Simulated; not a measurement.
# F3RbV, B3LYP: a self-consistent calculation at fixed positions

Program: an electronic-structure code (development build), plane waves with its own PAW datasets. The cell is a known structure type with other elements put in, at an estimated volume. It was generated, and needn't be a real material.

## Input

Lengths are in Å, energies in eV and positions fractional. Keys for the starting density, mixing and convergence are left out.

```yaml
crystal:
  lattice:
    - [4.33387849, 0.0, 0.0]
    - [0.0, 4.33387849, 0.0]
    - [0.0, 0.0, 4.33387849]
  atoms:
    - { symbol: F, position: [0.5, 0.0, 0.0] }
    - { symbol: F, position: [0.0, 0.5, 0.0] }
    - { symbol: F, position: [0.0, 0.0, 0.5] }
    - { symbol: Rb, position: [0.5, 0.5, 0.5] }
    - { symbol: V, position: [0.0, 0.0, 0.0], spin: 2.0 }
kpoints:
  mp_grid: { grid: [3, 3, 3], shift: [0, 0, 0] }
magnetization:
  spin_polarized: true
scf:
  occupations: { method: gaussian, width: 0.0245 }
hamiltonian:
  pseudopotentials: { kind: paw }
  xc: b3lyp
basis:
  ecutwfc: 420
```

## Result

The hybrid ran on the mesh above. Its free energy and density were then corrected to a 4×4×4 mesh, by adding the change that a BLYP run showed between the two meshes.

- Free energy: -8635.9618 eV per cell, -1727.1924 eV per atom (its zero depends on the PAW datasets)
- Valence electrons: 43
- k-points at the start of the run: 4
- Spin: collinear
- Total spin moment of the cell: about 3.0 μB

Electrons near each atom are the smooth valence density's integral over a sphere (radii in Å: F 0.96, Rb 1.40, V 1.40). The spheres may overlap, only waves up to 11 Å⁻¹ are summed, and the values aren't ionic charges. The spin moments are the program's own, from other spheres that don't overlap.

| Atom | Electrons | Spin moment, μB |
|---|---|---|
| F 1 | 6.74 | 0.03 |
| F 2 | 6.74 | 0.03 |
| F 3 | 6.74 | 0.03 |
| Rb 4 | 7.45 | 0.00 |
| V 5 | 11.90 | 2.36 |

Long-wave Fourier components of the smooth valence density, as its integral over the cell times exp(-iG·r), in electrons:

| h k l | d, Å | Re | Im |
|---|---|---|---|
| 0 0 1 | 4.334 | 10.5 | 0.00 |
| 0 1 0 | 4.334 | 10.5 | 0.00 |
| 1 0 0 | 4.334 | 10.5 | 0.00 |
| 0 1 1 | 3.064 | 7.14 | 0.00 |
| 0 1 -1 | 3.064 | 7.14 | 0.00 |
| 1 0 1 | 3.064 | 7.14 | 0.00 |
| 1 0 -1 | 3.064 | 7.14 | 0.00 |
| 1 1 0 | 3.064 | 7.14 | 0.00 |
| 1 -1 0 | 3.064 | 7.14 | 0.00 |
| 1 1 1 | 2.502 | -10.6 | 0.00 |
| 1 1 -1 | 2.502 | -10.6 | 0.00 |
| 1 -1 1 | 2.502 | -10.6 | 0.00 |
| 1 -1 -1 | 2.502 | -10.6 | 0.00 |
| 0 0 2 | 2.167 | 21.8 | 0.00 |

This state isn't known to be the ground state. A hybrid can settle in a wrong state on a partly filled d or f shell, so these values are doubtful.
